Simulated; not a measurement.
# Cu3SbIr4, PBE: a self-consistent calculation at fixed positions

Program: an electronic-structure code (development build), plane waves with its own PAW datasets. The cell is a known structure type with other elements put in, then strained and with its atoms displaced. It was generated, and needn't be a real material.

## Input

Lengths are in Å, energies in eV and positions fractional. Keys for the starting density, mixing and convergence are left out.

```yaml
crystal:
  lattice:
    - [0.06602, 5.22467, -0.093654]
    - [5.259891, 0.06602, -0.114514]
    - [2.777046, 2.738653, -5.406977]
  atoms:
    - { symbol: Cu, position: [0.495208, 0.49616, 0.999], spin: 1, spin_axis: [-0.04902, 0.85755, -0.51205] }
    - { symbol: Sb, position: [0.01667, 0.031748, 0.979923] }
    - { symbol: Ir, position: [0.610891, 0.585102, 0.263971], spin: 1, spin_axis: [0.03586, 0.64491, 0.76342] }
    - { symbol: Ir, position: [0.358407, 0.850914, 0.736214], spin: 1, spin_axis: [-0.66189, 0.12834, -0.73853] }
    - { symbol: Ir, position: [0.10635, 0.11273, 0.282394], spin: 1, spin_axis: [0.90219, 0.01464, 0.43108] }
    - { symbol: Ir, position: [0.874966, 0.410193, 0.73135], spin: 1, spin_axis: [0.6709, -0.65012, -0.35671] }
    - { symbol: Cu, position: [0.716574, 0.218631, 0.549316], spin: 1, spin_axis: [-0.1505, -0.37985, -0.91272] }
    - { symbol: Cu, position: [0.246592, 0.760557, 0.505987], spin: 1, spin_axis: [-0.30933, -0.44332, -0.8413] }
kpoints:
  mp_grid: { grid: [4, 4, 4], shift: [0.0, 0.5, 0.0] }
magnetization:
  noncollinear: true
  spin_orbit: false
scf:
  occupations: { method: fermi_dirac }
hamiltonian:
  pseudopotentials: { kind: paw }
  xc: pbe
basis:
  ecutwfc: 420
```

## Result

- Free energy: -74088.5801 eV per cell, -9261.0725 eV per atom (its zero depends on the PAW datasets)
- Energy extrapolated to zero smearing: -74088.4047 eV per cell
- Valence electrons: 140
- k-points at the start of the run: 64
- Spin: spinor wavefunctions, with every site's spin moment under 0.01 μB

Electrons near each atom are the smooth valence density's integral over a sphere (radii in Å: Cu 1.40, Sb 1.40, Ir 1.40). The spheres may overlap, only waves up to 11 Å⁻¹ are summed, and the values aren't ionic charges.

| Atom | Electrons |
|---|---|
| Cu 1 | 19.39 |
| Sb 2 | 13.77 |
| Ir 3 | 15.96 |
| Ir 4 | 16.46 |
| Ir 5 | 16.17 |
| Ir 6 | 16.39 |
| Cu 7 | 19.47 |
| Cu 8 | 20.05 |

Long-wave Fourier components of the smooth valence density, as its integral over the cell times exp(-iG·r), in electrons:

| h k l | d, Å | Re | Im |
|---|---|---|---|
| 0 0 1 | 5.297 | -11.1 | 7.72 |
| 0 1 1 | 4.790 | -10.8 | -2.13 |
| 1 0 1 | 4.749 | -6.69 | 1.41 |
| 0 1 0 | 4.630 | -5.68 | -0.69 |
| 1 0 0 | 4.620 | -7.01 | -2.70 |
| 1 1 1 | 3.749 | -5.82 | -1.22 |
| 1 -1 0 | 3.660 | -5.35 | -3.96 |
| 1 1 2 | 3.143 | 49.1 | 35.9 |
| 1 -1 -1 | 3.019 | 50.2 | 45.7 |
| 1 -1 1 | 3.004 | 51.0 | -40.2 |
| 0 1 2 | 2.990 | -3.98 | 1.67 |
| 1 1 0 | 2.983 | 56.1 | -35.0 |
| 1 0 2 | 2.973 | 0.38 | 0.88 |
| 1 0 -1 | 2.879 | -1.81 | -0.63 |

This state isn't known to be the ground state.
